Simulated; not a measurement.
# Bi4Ba4O12, BLYP: a self-consistent calculation at fixed positions

Program: an electronic-structure code (development build), plane waves with its own PAW datasets. The cell is disordered. It was generated, and needn't be a real material.

## Input

Lengths are in Å, energies in eV and positions fractional. Keys for the starting density, mixing and convergence are left out.

```yaml
crystal:
  lattice:
    - [7.715789, 0.191474, 0.292981]
    - [0.724811, 6.522227, -0.301762]
    - [0.05717, -0.104833, 7.223716]
  atoms:
    - { symbol: Bi, position: [0.722291, 0.754097, 0.969579] }
    - { symbol: Bi, position: [0.738792, 0.121943, 0.637835] }
    - { symbol: Bi, position: [0.148754, 0.037919, 0.147387] }
    - { symbol: Bi, position: [0.856163, 0.462764, 0.22071] }
    - { symbol: Ba, position: [0.447691, 0.319389, 0.282247] }
    - { symbol: Ba, position: [0.073911, 0.754635, 0.515731] }
    - { symbol: Ba, position: [0.533476, 0.811946, 0.39229] }
    - { symbol: Ba, position: [0.237845, 0.311835, 0.792529] }
    - { symbol: O, position: [0.537836, 0.58197, 0.782756] }
    - { symbol: O, position: [0.684474, 0.45816, 0.545828] }
    - { symbol: O, position: [0.418004, 0.607908, 0.017088] }
    - { symbol: O, position: [0.470765, 0.008586, 0.007317] }
    - { symbol: O, position: [0.856681, 0.862725, 0.233749] }
    - { symbol: O, position: [0.842796, 0.115281, 0.143495] }
    - { symbol: O, position: [0.674793, 0.110396, 0.953513] }
    - { symbol: O, position: [0.381843, 0.894319, 0.804623] }
    - { symbol: O, position: [0.102742, 0.348269, 0.375161] }
    - { symbol: O, position: [0.752701, 0.687575, 0.655302] }
    - { symbol: O, position: [0.937807, 0.185686, 0.40551] }
    - { symbol: O, position: [0.562145, 0.366414, 0.926876] }
kpoints:
  mp_grid: { grid: [3, 3, 3], shift: [0.0, 0.0, 0.5] }
magnetization:
  spin_polarized: false
scf:
  occupations: { method: cold, width: 0.2418 }
  lower_state_search: "off"
hamiltonian:
  pseudopotentials: { kind: paw }
  xc: blyp
basis:
  ecutwfc: 420
```

## Result

- Free energy: -80378.3083 eV per cell, -4018.9154 eV per atom (its zero depends on the PAW datasets)
- Energy extrapolated to zero smearing: -80378.2978 eV per cell
- Valence electrons: 172
- k-points at the start of the run: 14
- Spin: not polarised

Electrons near each atom are the smooth valence density's integral over a sphere (radii in Å: Bi 1.40, Ba 1.40, O 0.95). The spheres may overlap, only waves up to 11 Å⁻¹ are summed, and the values aren't ionic charges.

| Atom | Electrons |
|---|---|
| Bi 1 | 12.79 |
| Bi 2 | 12.83 |
| Bi 3 | 12.79 |
| Bi 4 | 12.89 |
| Ba 5 | 7.46 |
| Ba 6 | 7.42 |
| Ba 7 | 7.48 |
| Ba 8 | 7.36 |
| O 9 | 5.37 |
| O 10 | 5.48 |
| O 11 | 5.43 |
| O 12 | 5.48 |
| O 13 | 5.56 |
| O 14 | 5.48 |
| O 15 | 5.49 |
| O 16 | 5.39 |
| O 17 | 5.56 |
| O 18 | 5.52 |
| O 19 | 5.55 |
| O 20 | 5.44 |

Long-wave Fourier components of the smooth valence density, as its integral over the cell times exp(-iG·r), in electrons:

| h k l | d, Å | Re | Im |
|---|---|---|---|
| 1 0 0 | 7.644 | -8.90 | 33.4 |
| 0 0 1 | 7.201 | 12.7 | -12.1 |
| 0 1 0 | 6.497 | 7.19 | -5.09 |
| 1 0 1 | 5.389 | -21.8 | -28.1 |
| 1 1 0 | 5.321 | -0.33 | -13.4 |
| 1 0 -1 | 5.106 | -13.9 | 23.6 |
| 0 1 -1 | 4.991 | 17.9 | 6.91 |
| 0 1 1 | 4.673 | 0.50 | 2.54 |
| 1 -1 0 | 4.648 | 12.4 | 4.87 |
| 1 1 -1 | 4.314 | 5.40 | -4.38 |
| 1 1 1 | 4.246 | -16.7 | -1.87 |
| 1 -1 1 | 4.056 | 6.49 | -5.09 |
| 2 0 0 | 3.822 | -11.6 | -2.12 |
| 1 -1 -1 | 3.770 | 14.3 | -0.47 |

This state isn't known to be the ground state.
